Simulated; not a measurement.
# Au, PBE: a self-consistent calculation at fixed positions

Program: an electronic-structure code (development build), plane waves with its own PAW datasets. The system is an isolated atom, molecule or cluster in a periodic box.

## Input

Lengths are in Å, energies in eV and positions fractional. Keys for the starting density, mixing and convergence are left out.

```yaml
crystal:
  lattice:
    - [7.795277, 0.0, 0.0]
    - [0.0, 7.702439, 0.0]
    - [0.0, 0.0, 7.41569]
  atoms:
    - { symbol: Au, position: [0.464706, 0.474904, 0.382586] }
kpoints:
  mp_grid: { grid: [1, 1, 1], shift: [0.0, 0.0, 0.0] }
magnetization:
  spin_polarized: false
scf:
  occupations: { method: fermi_dirac }
  lower_state_search: "off"
hamiltonian:
  pseudopotentials: { kind: paw }
  xc: pbe
basis:
  ecutwfc: 420
```

## Result

- Free energy: -13146.2710 eV per cell, -13146.2710 eV per atom (its zero depends on the PAW datasets)
- Energy extrapolated to zero smearing: -13146.2016 eV per cell
- Valence electrons: 19
- k-points at the start of the run: 1
- Spin: not polarised

Electrons near each atom are the smooth valence density's integral over a sphere (radii in Å: Au 1.40). The spheres may overlap, only waves up to 11 Å⁻¹ are summed, and the values aren't ionic charges.

| Atom | Electrons |
|---|---|
| Au 1 | 17.54 |

Long-wave Fourier components of the smooth valence density, as its integral over the cell times exp(-iG·r), in electrons:

| h k l | d, Å | Re | Im |
|---|---|---|---|
| 1 0 0 | 7.795 | -17.1 | -3.86 |
| 0 1 0 | 7.702 | -17.3 | -2.75 |
| 0 0 1 | 7.416 | -12.9 | -11.7 |
| 1 1 0 | 5.479 | 15.1 | 6.02 |
| 1 -1 0 | 5.479 | 16.2 | 1.04 |
| 1 0 1 | 5.373 | 9.27 | 13.2 |
| 1 0 -1 | 5.373 | 14.0 | -7.97 |
| 0 1 1 | 5.342 | 10.1 | 12.6 |
| 0 1 -1 | 5.342 | 13.5 | -8.84 |
| 1 1 1 | 4.407 | -6.57 | -13.5 |
| 1 1 -1 | 4.407 | -14.1 | 5.26 |
| 1 -1 1 | 4.407 | -10.4 | -10.8 |
| 1 -1 -1 | 4.407 | -11.7 | 9.37 |
| 2 0 0 | 3.898 | 12.8 | 6.07 |

This state isn't known to be the ground state.
